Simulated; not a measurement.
# KH, r2SCAN: a self-consistent calculation at fixed positions

Program: an electronic-structure code (development build), plane waves with its own PAW datasets. The cell is a known structure type with other elements put in, then strained and with its atoms displaced. It was generated, and needn't be a real material.

## Input

Lengths are in Å, energies in eV and positions fractional. Keys for the starting density, mixing and convergence are left out.

```yaml
crystal:
  lattice:
    - [-0.038077, 2.954111, 2.883504]
    - [2.777991, -0.002577, 2.848004]
    - [2.773152, 2.913772, 0.002262]
  atoms:
    - { symbol: K, position: [0.987565, 0.017615, 0.988025] }
    - { symbol: H, position: [0.524333, 0.510294, 0.496417] }
kpoints:
  mp_grid: { grid: [5, 6, 6], shift: [0.0, 0.0, 0.0] }
magnetization:
  spin_polarized: false
scf:
  occupations: { method: cold, width: 0.0558 }
  lower_state_search: "off"
hamiltonian:
  pseudopotentials: { kind: paw }
  xc: r2scan
basis:
  ecutwfc: 500
```

## Result

- Free energy: -1558.9933 eV per cell, -779.4967 eV per atom (its zero depends on the PAW datasets)
- Energy extrapolated to zero smearing: -1558.9933 eV per cell
- Valence electrons: 10
- k-points at the start of the run: 92
- Spin: not polarised

Electrons near each atom are the smooth valence density's integral over a sphere (radii in Å: K 1.40, H 0.66). The spheres may overlap, only waves up to 11 Å⁻¹ are summed, and the values aren't ionic charges.

| Atom | Electrons |
|---|---|
| K 1 | 7.83 |
| H 2 | 0.61 |

Long-wave Fourier components of the smooth valence density, as its integral over the cell times exp(-iG·r), in electrons:

| h k l | d, Å | Re | Im |
|---|---|---|---|
| 1 0 0 | 3.350 | 4.59 | 0.57 |
| 0 1 0 | 3.295 | 4.51 | -0.55 |
| 1 1 1 | 3.290 | 4.55 | 0.41 |
| 0 0 1 | 3.289 | 4.52 | 0.39 |
| 1 0 1 | 2.935 | 5.75 | 0.65 |
| 1 1 0 | 2.864 | 5.65 | -0.34 |
| 0 1 1 | 2.794 | 5.53 | -0.20 |
| 2 1 1 | 2.063 | 3.54 | 0.21 |
| 1 -1 0 | 2.039 | 3.45 | 0.53 |
| 0 1 -1 | 2.037 | 3.45 | -0.60 |
| 1 0 -1 | 2.012 | 3.41 | -0.07 |
| 1 1 2 | 2.009 | 3.38 | 0.27 |
| 1 2 1 | 1.989 | 3.32 | -0.31 |
| 2 0 1 | 1.773 | 1.89 | 0.61 |

This state isn't known to be the ground state.
